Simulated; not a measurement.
# Tb2Ru6B4, r2SCAN: a self-consistent calculation at fixed positions

Program: an electronic-structure code (development build), plane waves with its own PAW datasets. The cell is strained, with displaced atoms. It was generated, and needn't be a real material.

## Input

Lengths are in Å, energies in eV and positions fractional. Keys for the starting density, mixing and convergence are left out.

```yaml
crystal:
  lattice:
    - [5.634244, 0.000602, 0.007127]
    - [-2.816601, 4.922263, 0.018935]
    - [0.007808, 0.02846, 6.154245]
  atoms:
    - { symbol: Tb, position: [0.982849, 0.001805, 0.997595] }
    - { symbol: Tb, position: [0.984902, 0.9765, 0.505975] }
    - { symbol: Ru, position: [0.51542, 0.013179, 0.259367] }
    - { symbol: Ru, position: [0.486651, 0.992024, 0.761793] }
    - { symbol: Ru, position: [0.499834, 0.492568, 0.244514] }
    - { symbol: Ru, position: [0.493987, 0.510145, 0.736005] }
    - { symbol: Ru, position: [0.987995, 0.494426, 0.249421] }
    - { symbol: Ru, position: [0.001547, 0.504252, 0.752814] }
    - { symbol: B, position: [0.346799, 0.669802, 0.011922] }
    - { symbol: B, position: [0.334187, 0.66347, 0.509367] }
    - { symbol: B, position: [0.667039, 0.333754, 0.005839] }
    - { symbol: B, position: [0.670077, 0.333565, 0.500019] }
kpoints:
  mp_grid: { grid: [4, 4, 3], shift: [0.0, 0.5, 0.0] }
magnetization:
  spin_polarized: false
scf:
  occupations: { method: fermi_dirac }
  lower_state_search: standard
hamiltonian:
  pseudopotentials: { kind: paw }
  xc: r2scan
basis:
  ecutwfc: 500
```

## Result

- Free energy: -55877.8909 eV per cell, -4656.4909 eV per atom (its zero depends on the PAW datasets)
- Energy extrapolated to zero smearing: -55877.7258 eV per cell
- Valence electrons: 146
- k-points at the start of the run: 24
- Spin: not polarised

Electrons near each atom are the smooth valence density's integral over a sphere (radii in Å: Tb 1.40, Ru 1.40, B 1.15). The spheres may overlap, only waves up to 11 Å⁻¹ are summed, and the values aren't ionic charges.

| Atom | Electrons |
|---|---|
| Tb 1 | 16.80 |
| Tb 2 | 16.80 |
| Ru 3 | 15.35 |
| Ru 4 | 15.32 |
| Ru 5 | 15.38 |
| Ru 6 | 15.38 |
| Ru 7 | 15.35 |
| Ru 8 | 15.33 |
| B 9 | 2.95 |
| B 10 | 3.00 |
| B 11 | 2.99 |
| B 12 | 2.99 |

Long-wave Fourier components of the smooth valence density, as the integral over the cell of the density times exp(-iG·r), in electrons:

| h k l | d, Å | Re | Im |
|---|---|---|---|
| 0 0 1 | 6.154 | -0.23 | 0.68 |
| 0 1 0 | 4.922 | -0.29 | 1.78 |
| 1 0 0 | 4.890 | -0.30 | 3.78 |
| 1 -1 0 | 4.890 | -0.15 | 0.85 |
| 0 1 1 | 3.861 | -2.91 | -1.29 |
| 1 0 1 | 3.841 | 4.04 | 0.99 |
| 1 -1 -1 | 3.833 | 0.46 | 1.50 |
| 0 1 -1 | 3.827 | 4.45 | -2.92 |
| 1 -1 1 | 3.824 | -2.48 | 2.87 |
| 1 0 -1 | 3.816 | -2.98 | -0.71 |
| 0 0 2 | 3.077 | -29.7 | -0.58 |
| 1 1 0 | 2.836 | 8.26 | 3.50 |
| 1 -2 0 | 2.835 | 8.22 | -1.63 |
| 2 -1 0 | 2.817 | 8.03 | 0.69 |

This state isn't known to be the ground state. Spin polarisation was switched off, and a magnetic state may lie much lower.
